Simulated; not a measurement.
# TiHg3Se, a composed functional: a self-consistent calculation at fixed positions

Program: an electronic-structure code (development build), plane waves with its own PAW datasets. The cell is a known structure type with other elements put in, at an estimated volume. It was generated, and needn't be a real material.

## Input

Lengths are in Å, energies in eV and positions fractional. Keys for the starting density, mixing and convergence are left out.

```yaml
crystal:
  lattice:
    - [4.633283, 0.0, 0.0]
    - [0.0, 4.633283, 0.0]
    - [0.0, 0.0, 4.633283]
  atoms:
    - { symbol: Ti, position: [0.5, 0.5, 0.5], spin: 1.0 }
    - { symbol: Hg, position: [0.5, 0.5, 0.0] }
    - { symbol: Hg, position: [0.0, 0.5, 0.5] }
    - { symbol: Hg, position: [0.5, 0.0, 0.5] }
    - { symbol: Se, position: [0.0, 0.0, 0.0] }
kpoints:
  mp_grid: { grid: [4, 4, 4], shift: [0, 0, 0] }
magnetization:
  spin_polarized: true
scf:
  occupations: { method: fermi_dirac }
hamiltonian:
  pseudopotentials: { kind: paw }
  xc:
    exchange: pbe
    correlation: pbe
    exx: [{ coeff: 0.338, omega: 0.799 }, { coeff: 0.049 }]
basis:
  ecutwfc: 420
```

## Result

- Free energy: -49413.7233 eV per cell, -9882.7447 eV per atom (its zero depends on the PAW datasets)
- Energy extrapolated to zero smearing: -49413.6866 eV per cell
- Valence electrons: 88
- k-points at the start of the run: 10
- Spin: collinear, with every site's spin moment under 0.01 μB

Electrons near each atom are the smooth valence density's integral over a sphere (radii in Å: Ti 1.40, Hg 1.40, Se 1.40). The spheres may overlap, only waves up to 11 Å⁻¹ are summed, and the values aren't ionic charges.

| Atom | Electrons |
|---|---|
| Ti 1 | 12.26 |
| Hg 2 | 18.94 |
| Hg 3 | 18.94 |
| Hg 4 | 18.94 |
| Se 5 | 14.72 |

Long-wave Fourier components of the smooth valence density, as its integral over the cell times exp(-iG·r), in electrons:

| h k l | d, Å | Re | Im |
|---|---|---|---|
| 0 0 1 | 4.633 | -12.2 | 0.00 |
| 0 1 0 | 4.633 | -12.2 | 0.00 |
| 1 0 0 | 4.633 | -12.2 | 0.00 |
| 0 1 1 | 3.276 | 5.89 | 0.00 |
| 0 1 -1 | 3.276 | 5.89 | 0.00 |
| 1 0 1 | 3.276 | 5.89 | 0.00 |
| 1 0 -1 | 3.276 | 5.89 | 0.00 |
| 1 1 0 | 3.276 | 5.89 | 0.00 |
| 1 -1 0 | 3.276 | 5.89 | 0.00 |
| 1 1 1 | 2.675 | 37.1 | 0.00 |
| 1 1 -1 | 2.675 | 37.1 | 0.00 |
| 1 -1 1 | 2.675 | 37.1 | 0.00 |
| 1 -1 -1 | 2.675 | 37.1 | 0.00 |
| 0 0 2 | 2.317 | 43.4 | 0.00 |

This state isn't known to be the ground state.
